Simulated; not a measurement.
# O4Li2Cr2, PBE: a self-consistent calculation at fixed positions

Program: an electronic-structure code (development build), plane waves with its own PAW datasets. The cell matches entry 1532839 of the Crystallography Open Database, at 1.040 times its volume per atom.

## Input

Lengths are in Å, energies in eV and positions fractional. Keys for the starting density, mixing and convergence are left out.

```yaml
crystal:
  lattice:
    - [2.938708, 0.0, 0.0]
    - [-2.938708, 5.089992, 0.0]
    - [0.0, -1.696661, 4.872896]
  atoms:
    - { symbol: O, position: [0.2416, 0.2416, 0.7248] }
    - { symbol: O, position: [0.2416, 0.7416, 0.7248] }
    - { symbol: O, position: [0.7584, 0.2584, 0.2752] }
    - { symbol: O, position: [0.7584, 0.7584, 0.2752] }
    - { symbol: Li, position: [0.0, 0.0, 0.0] }
    - { symbol: Li, position: [0.0, 0.5, 0.0] }
    - { symbol: Cr, position: [0.5, 0.0, 0.5], spin: 3.0 }
    - { symbol: Cr, position: [0.5, 0.5, 0.5], spin: 3.0 }
kpoints:
  mp_grid: { grid: [7, 4, 4], shift: [0.5, 0.0, 0.5] }
magnetization:
  spin_polarized: true
scf:
  occupations: { method: fermi_dirac }
hamiltonian:
  pseudopotentials: { kind: paw }
  xc: pbe
basis:
  ecutwfc: 420
```

## Result

- Free energy: -9441.2543 eV per cell, -1180.1568 eV per atom (its zero depends on the PAW datasets)
- Energy extrapolated to zero smearing: -9441.2542 eV per cell
- Valence electrons: 58
- k-points at the start of the run: 56 (the crystal's symmetry wasn't imposed)
- Spin: collinear
- Total spin moment of the cell: about 0.0 μB

Electrons near each atom are the smooth valence density's integral over a sphere (radii in Å: O 0.95, Li 1.40, Cr 1.40). The spheres may overlap, only waves up to 11 Å⁻¹ are summed, and the values aren't ionic charges. The spin moments are the program's own, from other spheres that don't overlap.

| Atom | Electrons | Spin moment, μB |
|---|---|---|
| O 1 | 5.73 | -0.01 |
| O 2 | 5.73 | 0.01 |
| O 3 | 5.73 | 0.01 |
| O 4 | 5.73 | -0.01 |
| Li 5 | 3.16 | 0.00 |
| Li 6 | 3.16 | 0.00 |
| Cr 7 | 14.01 | -2.33 |
| Cr 8 | 14.01 | 2.33 |

Long-wave Fourier components of the smooth valence density, as its integral over the cell times exp(-iG·r), in electrons:

| h k l | d, Å | Re | Im |
|---|---|---|---|
| 0 0 1 | 4.873 | -22.0 | 0.00 |
| 1 0 0 | 2.507 | -12.2 | 0.00 |
| 1 -2 0 | 2.507 | -12.2 | 0.00 |
| 0 2 -1 | 2.507 | -12.2 | 0.00 |
| 0 0 2 | 2.436 | 4.86 | 0.00 |
| 0 2 0 | 2.404 | 4.18 | 0.00 |
| 1 0 -1 | 2.404 | 4.15 | 0.00 |
| 1 -2 1 | 2.404 | 4.15 | 0.00 |
| 1 0 1 | 2.088 | 29.5 | 0.00 |
| 1 -2 -1 | 2.088 | 29.5 | 0.00 |
| 0 2 -2 | 2.088 | 29.5 | 0.00 |
| 0 2 1 | 1.920 | -6.86 | 0.00 |
| 1 0 -2 | 1.920 | -6.82 | 0.00 |
| 1 -2 2 | 1.920 | -6.82 | 0.00 |

This state isn't known to be the ground state.
